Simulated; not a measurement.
# TiLuO2Br2, HSE06: a self-consistent calculation at fixed positions

Program: an electronic-structure code (development build), plane waves with its own PAW datasets. The cell is a crystal's, with a point defect. It was generated, and needn't be a real material.

## Input

Lengths are in Å, energies in eV and positions fractional. Keys for the starting density, mixing and convergence are left out.

```yaml
crystal:
  lattice:
    - [3.936732, 0.0237, 0.035131]
    - [0.021822, 3.623774, -0.004942]
    - [0.079122, -0.012088, 8.601038]
  atoms:
    - { symbol: Ti, position: [0.247669, 0.745986, 0.119591], spin: 1.0 }
    - { symbol: Lu, position: [0.747493, 0.233835, 0.893473], spin: 0.0 }
    - { symbol: O, position: [0.266925, 0.264187, 0.951921], spin: 0.0 }
    - { symbol: O, position: [0.739519, 0.75753, 0.050833], spin: 0.0 }
    - { symbol: Br, position: [0.274798, 0.270933, 0.3243], spin: 0.0 }
    - { symbol: Br, position: [0.749974, 0.731721, 0.688049], spin: 0.0 }
kpoints:
  mp_grid: { grid: [5, 5, 2], shift: [0, 0, 0] }
magnetization:
  spin_polarized: true
scf:
  occupations: { method: gaussian, width: 0.0361 }
hamiltonian:
  pseudopotentials: { kind: paw }
  xc: hse06
basis:
  ecutwfc: 420
```

## Result

- Free energy: -23945.5749 eV per cell, -3990.9291 eV per atom (its zero depends on the PAW datasets)
- Energy extrapolated to zero smearing: -23945.5749 eV per cell
- Valence electrons: 63
- k-points at the start of the run: 26
- Spin: collinear
- Total spin moment of the cell: about 1.0 μB

Electrons near each atom are the smooth valence density's integral over a sphere (radii in Å: Ti 1.40, Lu 1.40, O 0.95, Br 1.40). The spheres may overlap, only waves up to 11 Å⁻¹ are summed, and the values aren't ionic charges. The spin moments are the program's own, from other spheres that don't overlap.

| Atom | Electrons | Spin moment, μB |
|---|---|---|
| Ti 1 | 10.91 | 0.72 |
| Lu 2 | 23.49 | 0.00 |
| O 3 | 5.84 | 0.01 |
| O 4 | 5.78 | -0.02 |
| Br 5 | 6.18 | 0.00 |
| Br 6 | 6.31 | 0.00 |

Long-wave Fourier components of the smooth valence density, as its integral over the cell times exp(-iG·r), in electrons:

| h k l | d, Å | Re | Im |
|---|---|---|---|
| 0 0 1 | 8.600 | 32.4 | 7.23 |
| 0 0 2 | 4.300 | 7.90 | 11.1 |
| 1 0 0 | 3.936 | -1.75 | 11.1 |
| 0 1 0 | 3.624 | 0.53 | -10.7 |
| 1 0 1 | 3.604 | -21.9 | 9.27 |
| 1 0 -1 | 3.555 | 20.2 | 8.78 |
| 0 1 -1 | 3.343 | -11.7 | -9.55 |
| 0 1 1 | 3.336 | 14.6 | -7.30 |
| 1 0 2 | 2.930 | -14.8 | 2.21 |
| 1 0 -2 | 2.877 | 13.9 | 3.71 |
| 0 0 3 | 2.867 | -1.23 | 9.19 |
| 0 1 -2 | 2.775 | -30.7 | -5.11 |
| 0 1 2 | 2.767 | 31.8 | -2.34 |
| 1 1 0 | 2.682 | 9.77 | 3.27 |

This state isn't known to be the ground state. A hybrid can settle in a wrong state on a partly filled d or f shell, so these values are doubtful.
